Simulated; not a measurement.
# Mn2F8Sr2, r2SCAN: a self-consistent calculation at fixed positions

Program: an electronic-structure code (development build), plane waves with its own PAW datasets. The cell is a known structure type with other elements put in, then strained and with its atoms displaced. It was generated, and needn't be a real material.

## Input

Lengths are in Å, energies in eV and positions fractional. Keys for the starting density, mixing and convergence are left out.

```yaml
crystal:
  lattice:
    - [-0.0823, 5.814733, -0.229088]
    - [5.810084, -0.0823, 0.068687]
    - [2.797783, 3.086703, -5.534216]
  atoms:
    - { symbol: Mn, position: [0.986532, 0.97276, 0.971282] }
    - { symbol: Mn, position: [0.49868, 0.496461, 0.995989] }
    - { symbol: F, position: [0.481538, 0.470153, 0.710266] }
    - { symbol: F, position: [0.518201, 0.152924, 0.307971] }
    - { symbol: F, position: [0.823633, 0.820684, 0.739717] }
    - { symbol: F, position: [0.204276, 0.53486, 0.274428] }
    - { symbol: F, position: [0.916655, 0.28507, 0.784067] }
    - { symbol: F, position: [0.065596, 0.062447, 0.259808] }
    - { symbol: F, position: [0.274178, 0.926598, 0.772071] }
    - { symbol: F, position: [0.68255, 0.732374, 0.223785] }
    - { symbol: Sr, position: [0.77499, 0.261977, 0.541089] }
    - { symbol: Sr, position: [0.255763, 0.747841, 0.496592] }
kpoints:
  mp_grid: { grid: [4, 4, 4], shift: [0.0, 0.0, 0.0] }
magnetization:
  spin_polarized: false
scf:
  occupations: { method: cold, width: 0.1208 }
  lower_state_search: "off"
hamiltonian:
  pseudopotentials: { kind: paw }
  xc: r2scan
basis:
  ecutwfc: 500
```

## Result

- Free energy: -21403.5491 eV per cell, -1783.6291 eV per atom (its zero depends on the PAW datasets)
- Energy extrapolated to zero smearing: -21403.5331 eV per cell
- Valence electrons: 106
- k-points at the start of the run: 36
- Spin: not polarised

Electrons near each atom are the smooth valence density's integral over a sphere (radii in Å: Mn 1.40, F 0.96, Sr 1.40). The spheres may overlap, only waves up to 11 Å⁻¹ are summed, and the values aren't ionic charges.

| Atom | Electrons |
|---|---|
| Mn 1 | 15.27 |
| Mn 2 | 14.06 |
| F 3 | 6.75 |
| F 4 | 6.72 |
| F 5 | 6.73 |
| F 6 | 6.77 |
| F 7 | 6.77 |
| F 8 | 6.68 |
| F 9 | 6.81 |
| F 10 | 6.79 |
| Sr 11 | 8.12 |
| Sr 12 | 8.11 |

Long-wave Fourier components of the smooth valence density, as its integral over the cell times exp(-iG·r), in electrons:

| h k l | d, Å | Re | Im |
|---|---|---|---|
| 0 0 1 | 5.440 | 8.68 | 4.40 |
| 1 0 1 | 5.295 | -3.81 | 7.08 |
| 0 1 0 | 5.171 | 2.70 | 3.13 |
| 0 1 1 | 5.076 | 1.62 | 3.61 |
| 1 0 0 | 4.957 | 0.49 | 0.56 |
| 1 -1 0 | 4.160 | 21.1 | 1.18 |
| 1 1 1 | 4.049 | 18.9 | 12.3 |
| 1 -1 1 | 3.427 | 35.4 | 0.14 |
| 1 1 2 | 3.312 | 26.9 | 4.68 |
| 1 -1 -1 | 3.194 | 26.7 | -0.74 |
| 1 0 2 | 3.191 | 4.47 | 5.57 |
| 1 1 0 | 3.188 | 32.2 | 0.84 |
| 0 1 -1 | 3.107 | 0.87 | 2.94 |
| 0 1 2 | 3.046 | -0.99 | 7.54 |

This state isn't known to be the ground state.
